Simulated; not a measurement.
# PtK2Br6, a composed functional: a self-consistent calculation at fixed positions

Program: an electronic-structure code (development build), plane waves with its own PAW datasets. The cell matches entry 5910135 of the Crystallography Open Database, at 1.021 times its volume per atom.

## Input

Lengths are in Å, energies in eV and positions fractional. Keys for the starting density, mixing and convergence are left out.

```yaml
crystal:
  lattice:
    - [0.0, 5.211232, 5.211232]
    - [5.211232, 0.0, 5.211232]
    - [5.211232, 5.211232, 0.0]
  atoms:
    - { symbol: Pt, position: [0.0, 0.0, 0.0] }
    - { symbol: K, position: [0.25, 0.25, 0.25] }
    - { symbol: K, position: [0.75, 0.75, 0.75] }
    - { symbol: Br, position: [0.76, 0.24, 0.24] }
    - { symbol: Br, position: [0.24, 0.76, 0.24] }
    - { symbol: Br, position: [0.24, 0.76, 0.76] }
    - { symbol: Br, position: [0.76, 0.24, 0.76] }
    - { symbol: Br, position: [0.24, 0.24, 0.76] }
    - { symbol: Br, position: [0.76, 0.76, 0.24] }
kpoints:
  mp_grid: { grid: [3, 3, 3], shift: [0.0, 0.0, 0.0] }
magnetization:
  spin_polarized: false
scf:
  occupations: { method: fermi_dirac }
  lower_state_search: "off"
hamiltonian:
  pseudopotentials: { kind: paw }
  xc: { exchange: { slater: 0.77, pbe: 0.23 }, correlation: pbe }
basis:
  ecutwfc: 420
```

## Result

- Free energy: -31330.1377 eV per cell, -3481.1264 eV per atom (its zero depends on the PAW datasets)
- Energy extrapolated to zero smearing: -31330.1363 eV per cell
- Valence electrons: 78
- k-points at the start of the run: 4
- Spin: not polarised

Electrons near each atom are the smooth valence density's integral over a sphere (radii in Å: Pt 1.40, K 1.40, Br 1.40). The spheres may overlap, only waves up to 11 Å⁻¹ are summed, and the values aren't ionic charges.

| Atom | Electrons |
|---|---|
| Pt 1 | 16.98 |
| K 2 | 7.77 |
| K 3 | 7.77 |
| Br 4 | 6.02 |
| Br 5 | 6.02 |
| Br 6 | 6.02 |
| Br 7 | 6.02 |
| Br 8 | 6.02 |
| Br 9 | 6.02 |

Long-wave Fourier components of the smooth valence density, as its integral over the cell times exp(-iG·r), in electrons:

| h k l | d, Å | Re | Im |
|---|---|---|---|
| 0 0 1 | 6.017 | 17.7 | 0.00 |
| 0 1 0 | 6.017 | 17.7 | 0.00 |
| 1 0 0 | 6.017 | 17.7 | 0.00 |
| 1 1 1 | 6.017 | 17.7 | 0.00 |
| 0 1 1 | 5.211 | 11.2 | 0.00 |
| 1 0 1 | 5.211 | 11.2 | 0.00 |
| 1 1 0 | 5.211 | 11.2 | 0.00 |
| 0 1 -1 | 3.685 | 16.5 | 0.00 |
| 1 0 -1 | 3.685 | 16.5 | 0.00 |
| 1 1 2 | 3.685 | 16.5 | 0.00 |
| 1 2 1 | 3.685 | 16.5 | 0.00 |
| 1 -1 0 | 3.685 | 16.5 | 0.00 |
| 2 1 1 | 3.685 | 16.5 | 0.00 |
| 0 1 2 | 3.143 | 10.8 | 0.00 |

This state isn't known to be the ground state.
